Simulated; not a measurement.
# YbB2, r2SCAN: a self-consistent calculation at fixed positions

Program: an electronic-structure code (development build), plane waves with its own PAW datasets. The cell matches entry 1510855 of the Crystallography Open Database, at 0.972 times its volume per atom.

## Input

Lengths are in Å, energies in eV and positions fractional. Keys for the starting density, mixing and convergence are left out.

```yaml
crystal:
  lattice:
    - [3.21962, 0.0, 0.0]
    - [-1.60981, 2.78827037, 0.0]
    - [0.0, 0.0, 3.6962779]
  atoms:
    - { symbol: Yb, position: [0.0, 0.0, 0.0] }
    - { symbol: B, position: [0.3333, 0.6667, 0.5] }
    - { symbol: B, position: [0.6666, 0.3333, 0.5] }
kpoints:
  mp_grid: { grid: [6, 6, 5], shift: [0.0, 0.0, 0.0] }
magnetization:
  spin_polarized: false
scf:
  occupations: { method: fermi_dirac }
  lower_state_search: standard
hamiltonian:
  pseudopotentials: { kind: paw }
  xc: r2scan
basis:
  ecutwfc: 500
```

## Result

- Free energy: -14120.4126 eV per cell, -4706.8042 eV per atom (its zero depends on the PAW datasets)
- Energy extrapolated to zero smearing: -14120.3452 eV per cell
- Valence electrons: 30
- k-points at the start of the run: 39
- Spin: not polarised

Electrons near each atom are the smooth valence density's integral over a sphere (radii in Å: Yb 1.40, B 1.15). The spheres may overlap, only waves up to 11 Å⁻¹ are summed, and the values aren't ionic charges.

| Atom | Electrons |
|---|---|
| Yb 1 | 22.37 |
| B 2 | 3.10 |
| B 3 | 3.10 |

Long-wave Fourier components of the smooth valence density, as its integral over the cell times exp(-iG·r), in electrons:

| h k l | d, Å | Re | Im |
|---|---|---|---|
| 0 0 1 | 3.696 | 14.6 | 0.00 |
| 1 0 0 | 2.788 | 14.4 | 0.00 |
| 1 -1 0 | 2.788 | 14.4 | 0.00 |
| 0 1 0 | 2.788 | 14.4 | 0.00 |
| 1 0 1 | 2.226 | 13.9 | 0.00 |
| 1 0 -1 | 2.226 | 13.9 | 0.00 |
| 1 -1 1 | 2.226 | 13.9 | 0.00 |
| 1 -1 -1 | 2.226 | 13.9 | 0.00 |
| 0 1 1 | 2.226 | 13.9 | 0.00 |
| 0 1 -1 | 2.226 | 13.9 | 0.00 |
| 0 0 2 | 1.848 | 11.3 | 0.00 |
| 2 -1 0 | 1.610 | 9.06 | 0.00 |
| 1 1 0 | 1.610 | 9.06 | 0.00 |
| 1 -2 0 | 1.610 | 9.06 | 0.00 |

This state isn't known to be the ground state.
